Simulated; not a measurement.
# Ag3Bi3Se6, r2SCAN: a self-consistent calculation at fixed positions

Program: an electronic-structure code (development build), plane waves with its own PAW datasets. The cell is a known structure type with other elements put in, at an estimated volume, with no exact symmetry. It was generated, and needn't be a real material.

## Input

Lengths are in Å, energies in eV and positions fractional. Keys for the starting density, mixing and convergence are left out.

```yaml
crystal:
  lattice:
    - [1.97953883, 3.56647305, 0.04320723]
    - [-2.17265745, 3.67797094, -0.06342316]
    - [0.49935426, -0.05465739, 20.69014984]
  atoms:
    - { symbol: Ag, position: [0.96016, 0.987629, 0.99922] }
    - { symbol: Ag, position: [0.345057, 0.299063, 0.667433] }
    - { symbol: Ag, position: [0.750419, 0.634566, 0.332163] }
    - { symbol: Bi, position: [0.03181, 0.008577, 0.501159] }
    - { symbol: Bi, position: [0.335121, 0.357763, 0.169178] }
    - { symbol: Bi, position: [0.656282, 0.664772, 0.83861] }
    - { symbol: Se, position: [0.980179, 0.004158, 0.257659] }
    - { symbol: Se, position: [0.976404, 0.016078, 0.749598] }
    - { symbol: Se, position: [0.350197, 0.30428, 0.920235] }
    - { symbol: Se, position: [0.677343, 0.637682, 0.071138] }
    - { symbol: Se, position: [0.312254, 0.342771, 0.402322] }
    - { symbol: Se, position: [0.617882, 0.686646, 0.595758] }
kpoints:
  mp_grid: { grid: [5, 5, 1], shift: [0.0, 0.5, 0.0] }
magnetization:
  spin_polarized: false
scf:
  occupations: { method: fermi_dirac }
  lower_state_search: "off"
hamiltonian:
  pseudopotentials: { kind: paw }
  xc: r2scan
basis:
  ecutwfc: 500
```

## Result

- Free energy: -92916.7394 eV per cell, -7743.0616 eV per atom (its zero depends on the PAW datasets)
- Energy extrapolated to zero smearing: -92916.7378 eV per cell
- Valence electrons: 198
- k-points at the start of the run: 13
- Spin: not polarised

Electrons near each atom are the smooth valence density's integral over a sphere (radii in Å: Ag 1.40, Bi 1.40, Se 1.40). The spheres may overlap, only waves up to 11 Å⁻¹ are summed, and the values aren't ionic charges.

| Atom | Electrons |
|---|---|
| Ag 1 | 17.91 |
| Ag 2 | 17.90 |
| Ag 3 | 18.01 |
| Bi 4 | 12.56 |
| Bi 5 | 12.57 |
| Bi 6 | 12.61 |
| Se 7 | 14.96 |
| Se 8 | 14.94 |
| Se 9 | 14.99 |
| Se 10 | 14.91 |
| Se 11 | 14.96 |
| Se 12 | 14.93 |

Long-wave Fourier components of the smooth valence density, as the integral over the cell of the density times exp(-iG·r), in electrons:

| h k l | d, Å | Re | Im |
|---|---|---|---|
| 0 0 1 | 20.670 | 1.79 | 0.44 |
| 0 0 2 | 10.335 | -2.03 | 3.09 |
| 0 0 3 | 6.890 | 27.6 | 2.81 |
| 0 0 4 | 5.168 | -2.31 | -2.90 |
| 0 0 5 | 4.134 | 2.49 | -1.89 |
| 0 1 0 | 3.682 | 0.06 | -4.32 |
| 0 1 -1 | 3.654 | -1.73 | -7.16 |
| 1 1 0 | 3.618 | -2.64 | 3.63 |
| 0 1 1 | 3.596 | 10.5 | 9.32 |
| 1 1 -1 | 3.566 | 8.27 | 3.89 |
| 1 1 1 | 3.562 | 8.30 | 7.34 |
| 0 1 -2 | 3.519 | -2.61 | 5.78 |
| 1 0 0 | 3.516 | 2.98 | 5.17 |
| 1 0 1 | 3.490 | 10.1 | -2.72 |

This state isn't known to be the ground state.
